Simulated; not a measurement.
# Si2Ho, PBEsol: a self-consistent calculation at fixed positions

Program: an electronic-structure code (development build), plane waves with its own PAW datasets. The cell is strained, with displaced atoms. It was generated, and needn't be a real material.

## Input

Lengths are in Å, energies in eV and positions fractional. Keys for the starting density, mixing and convergence are left out.

```yaml
crystal:
  lattice:
    - [1.902866, 3.303473, -0.028516]
    - [-1.99266, 3.355316, -0.064309]
    - [0.038523, -0.057679, 4.035278]
  atoms:
    - { symbol: Si, position: [0.342952, 0.327146, 0.519966] }
    - { symbol: Si, position: [0.702781, 0.666763, 0.550242] }
    - { symbol: Ho, position: [0.025645, 0.965301, 0.00243], spin: 4, spin_axis: [1.0, 0.0, 0.0] }
kpoints:
  mp_grid: { grid: [5, 5, 5], shift: [0.0, 0.0, 0.0] }
magnetization:
  noncollinear: true
  spin_orbit: false
  spin_spiral: { q: [0.0, 0.0, 0.0] }
scf:
  occupations: { method: cold, width: 0.0365 }
hamiltonian:
  pseudopotentials: { kind: paw }
  xc: pbesol
basis:
  ecutwfc: 420
```

## Result

- Free energy: -12452.3340 eV per cell, -4150.7780 eV per atom (its zero depends on the PAW datasets)
- Energy extrapolated to zero smearing: -12452.3342 eV per cell
- Valence electrons: 29
- k-points at the start of the run: 63
- Spin: spinor wavefunctions

Electrons near each atom are the smooth valence density's integral over a sphere (radii in Å: Si 1.40, Ho 1.40). The spheres may overlap, only waves up to 11 Å⁻¹ are summed, and the values aren't ionic charges. The spin moments are the program's own, under a smooth weight round each atom that overlaps its neighbours', so an atom can show some of a neighbour's spin and they needn't add up to the total. Each is in the spiral's frame at its atom.

| Atom | Electrons | Spin moment (x, y, z), μB |
|---|---|---|
| Si 1 | 3.89 | -0.03, 0.00, 0.00 |
| Si 2 | 3.92 | -0.03, 0.00, 0.00 |
| Ho 3 | 19.06 | 3.41, 0.00, 0.00 |

Long-wave Fourier components of the smooth valence density, as its integral over the cell times exp(-iG·r), in electrons:

| h k l | d, Å | Re | Im |
|---|---|---|---|
| 0 0 1 | 4.034 | 12.2 | 0.65 |
| 0 1 0 | 3.400 | 12.9 | 3.16 |
| 1 1 0 | 3.328 | 12.7 | 1.05 |
| 1 0 0 | 3.323 | 13.1 | -2.15 |
| 0 1 -1 | 2.639 | 12.7 | 3.02 |
| 1 1 -1 | 2.603 | 12.8 | 0.93 |
| 1 0 1 | 2.567 | 12.1 | -2.23 |
| 1 0 -1 | 2.563 | 12.4 | -1.70 |
| 0 1 1 | 2.562 | 12.1 | 2.31 |
| 1 1 1 | 2.532 | 12.5 | 0.22 |
| 0 0 2 | 2.017 | 9.47 | -0.36 |
| 1 2 0 | 1.950 | 8.67 | 2.45 |
| 1 -1 0 | 1.947 | 8.33 | -3.33 |
| 2 1 0 | 1.906 | 8.59 | -0.88 |

This state isn't known to be the ground state. An open f shell has many self-consistent states, and a run often ends in a higher one.
